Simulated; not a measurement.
# Zn8Ce4, a composed functional: a self-consistent calculation at fixed positions

Program: an electronic-structure code (development build), plane waves with its own PAW datasets. The cell is disordered. It was generated, and needn't be a real material.

## Input

Lengths are in Å, energies in eV and positions fractional. Keys for the starting density, mixing and convergence are left out.

```yaml
crystal:
  lattice:
    - [6.374612, -0.227109, -0.652018]
    - [-0.042991, 6.989146, 0.352118]
    - [-1.147589, -0.31913, 6.648282]
  atoms:
    - { symbol: Zn, position: [0.190958, 0.975185, 0.002189] }
    - { symbol: Zn, position: [0.145571, 0.389157, 0.533826] }
    - { symbol: Zn, position: [0.519423, 0.524795, 0.683217] }
    - { symbol: Zn, position: [0.112702, 0.082396, 0.33177] }
    - { symbol: Zn, position: [0.271007, 0.508716, 0.020996] }
    - { symbol: Zn, position: [0.091778, 0.652393, 0.271028] }
    - { symbol: Zn, position: [0.896704, 0.688923, 0.774972] }
    - { symbol: Zn, position: [0.264132, 0.752661, 0.747158] }
    - { symbol: Ce, position: [0.547812, 0.917901, 0.506912] }
    - { symbol: Ce, position: [0.693603, 0.357403, 0.257593] }
    - { symbol: Ce, position: [0.876976, 0.26626, 0.818689] }
    - { symbol: Ce, position: [0.684454, 0.878504, 0.053159] }
kpoints:
  mp_grid: { grid: [3, 3, 3], shift: [0.5, 0.5, 0.5] }
magnetization:
  spin_polarized: false
scf:
  occupations: { method: gaussian, width: 0.0386 }
  lower_state_search: standard
hamiltonian:
  pseudopotentials: { kind: paw }
  xc: { exchange: r2scan, correlation: pbe }
basis:
  ecutwfc: 500
```

## Result

- Free energy: -52952.1016 eV per cell, -4412.6751 eV per atom (its zero depends on the PAW datasets)
- Energy extrapolated to zero smearing: -52952.0950 eV per cell
- Valence electrons: 144
- k-points at the start of the run: 14
- Spin: not polarised

Electrons near each atom are the smooth valence density's integral over a sphere (radii in Å: Zn 1.40, Ce 1.40). The spheres may overlap, only waves up to 11 Å⁻¹ are summed, and the values aren't ionic charges.

| Atom | Electrons |
|---|---|
| Zn 1 | 11.22 |
| Zn 2 | 11.28 |
| Zn 3 | 11.35 |
| Zn 4 | 11.17 |
| Zn 5 | 11.24 |
| Zn 6 | 11.16 |
| Zn 7 | 11.32 |
| Zn 8 | 11.44 |
| Ce 9 | 9.33 |
| Ce 10 | 9.27 |
| Ce 11 | 9.37 |
| Ce 12 | 9.35 |

Long-wave Fourier components of the smooth valence density, as the integral over the cell of the density times exp(-iG·r), in electrons:

| h k l | d, Å | Re | Im |
|---|---|---|---|
| 0 1 0 | 6.990 | -11.8 | 16.1 |
| 0 0 1 | 6.508 | 4.37 | 8.61 |
| 1 0 0 | 6.172 | 14.3 | -19.1 |
| 1 0 -1 | 5.231 | 7.59 | 7.02 |
| 0 1 -1 | 4.786 | 19.3 | 21.6 |
| 0 1 1 | 4.741 | -7.05 | -3.68 |
| 1 -1 0 | 4.739 | -6.00 | 7.32 |
| 1 1 0 | 4.521 | 8.69 | -1.72 |
| 1 -1 -1 | 4.255 | 6.52 | -6.46 |
| 1 1 -1 | 4.124 | 6.68 | 1.74 |
| 1 0 1 | 3.978 | -1.01 | -9.20 |
| 1 -1 1 | 3.513 | -4.54 | -5.98 |
| 0 2 0 | 3.495 | 10.4 | 2.67 |
| 1 1 1 | 3.405 | 13.9 | 9.32 |

This state isn't known to be the ground state. Spin polarisation was switched off, and a magnetic state may lie much lower.
